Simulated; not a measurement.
# Ge6Y6Pt6, PBE: a self-consistent calculation at fixed positions

Program: an electronic-structure code (development build), plane waves with its own PAW datasets. The cell is a slab in vacuum. It was generated, and needn't be a real material.

## Input

Lengths are in Å, energies in eV and positions fractional. Keys for the starting density, mixing and convergence are left out.

```yaml
crystal:
  lattice:
    - [4.314931, 0.0, 0.0]
    - [2.264369, 3.741877, 0.0]
    - [0.0, 0.0, 33.429409]
  atoms:
    - { symbol: Ge, position: [0.633915, 0.678364, 0.02482] }
    - { symbol: Ge, position: [0.564844, 0.679601, 0.231484] }
    - { symbol: Ge, position: [0.466379, 0.702021, 0.443806] }
    - { symbol: Ge, position: [0.296891, 0.298399, 0.128468] }
    - { symbol: Ge, position: [0.175464, 0.374624, 0.340944] }
    - { symbol: Ge, position: [0.126141, 0.375606, 0.548444] }
    - { symbol: "Y", position: [0.916075, 0.022014, 0.186917] }
    - { symbol: "Y", position: [0.806652, 0.050039, 0.397311] }
    - { symbol: "Y", position: [0.747246, 0.074708, 0.610893] }
    - { symbol: "Y", position: [0.943595, 0.024777, 0.079034] }
    - { symbol: "Y", position: [0.904247, 0.024142, 0.291257] }
    - { symbol: "Y", position: [0.771675, 0.070672, 0.50457] }
    - { symbol: Pt, position: [0.609729, 0.673962, 0.144876] }
    - { symbol: Pt, position: [0.533903, 0.698503, 0.356083] }
    - { symbol: Pt, position: [0.456123, 0.694032, 0.569442] }
    - { symbol: Pt, position: [0.302821, 0.369501, 0.047474] }
    - { symbol: Pt, position: [0.237529, 0.350412, 0.257079] }
    - { symbol: Pt, position: [0.112193, 0.352369, 0.461805] }
kpoints:
  mp_grid: { grid: [5, 5, 1], shift: [0.0, 0.5, 0.0] }
magnetization:
  spin_polarized: false
scf:
  occupations: { method: fermi_dirac }
  lower_state_search: "off"
hamiltonian:
  pseudopotentials: { kind: paw }
  xc: pbe
basis:
  ecutwfc: 420
```

## Result

- Free energy: -124014.7825 eV per cell, -6889.7101 eV per atom (its zero depends on the PAW datasets)
- Energy extrapolated to zero smearing: -124014.5688 eV per cell
- Valence electrons: 258
- k-points at the start of the run: 13
- Spin: not polarised

Electrons near each atom are the smooth valence density's integral over a sphere (radii in Å: Ge 1.40, Y 1.40, Pt 1.40). The spheres may overlap, only waves up to 11 Å⁻¹ are summed, and the values aren't ionic charges.

| Atom | Electrons |
|---|---|
| Ge 1 | 12.88 |
| Ge 2 | 13.14 |
| Ge 3 | 13.23 |
| Ge 4 | 13.27 |
| Ge 5 | 13.27 |
| Ge 6 | 13.20 |
| Y 7 | 9.01 |
| Y 8 | 9.03 |
| Y 9 | 8.89 |
| Y 10 | 9.14 |
| Y 11 | 9.11 |
| Y 12 | 9.02 |
| Pt 13 | 17.18 |
| Pt 14 | 17.21 |
| Pt 15 | 17.17 |
| Pt 16 | 17.24 |
| Pt 17 | 17.19 |
| Pt 18 | 17.17 |

Long-wave Fourier components of the smooth valence density, as the integral over the cell of the density times exp(-iG·r), in electrons:

| h k l | d, Å | Re | Im |
|---|---|---|---|
| 0 0 1 | 33.429 | -43.3 | -112 |
| 0 0 2 | 16.715 | 35.3 | -33.3 |
| 0 0 3 | 11.143 | -11.8 | -9.32 |
| 0 0 4 | 8.357 | 0.35 | -38.0 |
| 0 0 5 | 6.686 | 9.04 | -4.34 |
| 0 0 6 | 5.572 | -12.1 | -12.8 |
| 0 0 7 | 4.776 | 16.5 | -19.7 |
| 0 0 8 | 4.179 | 1.21 | 2.45 |
| 1 1 0 | 3.784 | -22.8 | -18.2 |
| 1 1 1 | 3.760 | -13.9 | 25.9 |
| 1 1 -1 | 3.760 | 5.35 | -4.84 |
| 0 1 0 | 3.742 | -32.4 | -0.86 |
| 0 1 1 | 3.719 | 0.19 | 16.6 |
| 0 1 -1 | 3.719 | 1.28 | -14.8 |

This state isn't known to be the ground state.
